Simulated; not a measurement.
# Zr2Si2Se2, PBE: a self-consistent calculation at fixed positions

Program: an electronic-structure code (development build), plane waves with its own PAW datasets. The cell is a known structure type with other elements put in, at an estimated volume. It was generated, and needn't be a real material.

## Input

Lengths are in Å, energies in eV and positions fractional. Keys for the starting density, mixing and convergence are left out.

```yaml
crystal:
  lattice:
    - [3.632925, 0.0, 0.0]
    - [0.0, 3.632925, 0.0]
    - [0.0, 0.0, 8.326704]
  atoms:
    - { symbol: Zr, position: [0.0, 0.5, 0.259] }
    - { symbol: Zr, position: [0.5, 0.0, 0.741] }
    - { symbol: Si, position: [0.0, 0.0, 0.0] }
    - { symbol: Si, position: [0.5, 0.5, 0.0] }
    - { symbol: Se, position: [0.0, 0.5, 0.615] }
    - { symbol: Se, position: [0.5, 0.0, 0.385] }
kpoints:
  mp_grid: { grid: [5, 5, 2], shift: [0.5, 0.5, 0.0] }
magnetization:
  spin_polarized: false
scf:
  occupations: { method: fermi_dirac, width: 0.024 }
  lower_state_search: "off"
hamiltonian:
  pseudopotentials: { kind: paw }
  xc: pbe
basis:
  ecutwfc: 420
```

## Result

- Free energy: -20583.9107 eV per cell, -3430.6518 eV per atom (its zero depends on the PAW datasets)
- Energy extrapolated to zero smearing: -20583.9056 eV per cell
- Valence electrons: 64
- k-points at the start of the run: 12
- Spin: not polarised

Electrons near each atom are the smooth valence density's integral over a sphere (radii in Å: Zr 1.40, Si 1.40, Se 1.40). The spheres may overlap, only waves up to 11 Å⁻¹ are summed, and the values aren't ionic charges.

| Atom | Electrons |
|---|---|
| Zr 1 | 10.08 |
| Zr 2 | 10.08 |
| Si 3 | 3.52 |
| Si 4 | 3.52 |
| Se 5 | 15.22 |
| Se 6 | 15.22 |

Long-wave Fourier components of the smooth valence density, as its integral over the cell times exp(-iG·r), in electrons:

| h k l | d, Å | Re | Im |
|---|---|---|---|
| 0 0 1 | 8.327 | -17.0 | 0.00 |
| 0 0 2 | 4.163 | -8.56 | 0.00 |
| 0 1 1 | 3.330 | 0.00 | -2.14 |
| 0 1 -1 | 3.330 | 0.00 | 2.14 |
| 1 0 1 | 3.330 | 0.00 | 2.14 |
| 1 0 -1 | 3.330 | 0.00 | -2.14 |
| 0 0 3 | 2.776 | 14.9 | 0.00 |
| 0 1 2 | 2.737 | 0.00 | 19.2 |
| 0 1 -2 | 2.737 | 0.00 | -19.2 |
| 1 0 2 | 2.737 | 0.00 | -19.2 |
| 1 0 -2 | 2.737 | 0.00 | 19.2 |
| 1 1 0 | 2.569 | -27.9 | 0.00 |
| 1 -1 0 | 2.569 | -27.9 | 0.00 |
| 1 1 1 | 2.455 | 15.6 | 0.00 |

This state isn't known to be the ground state.
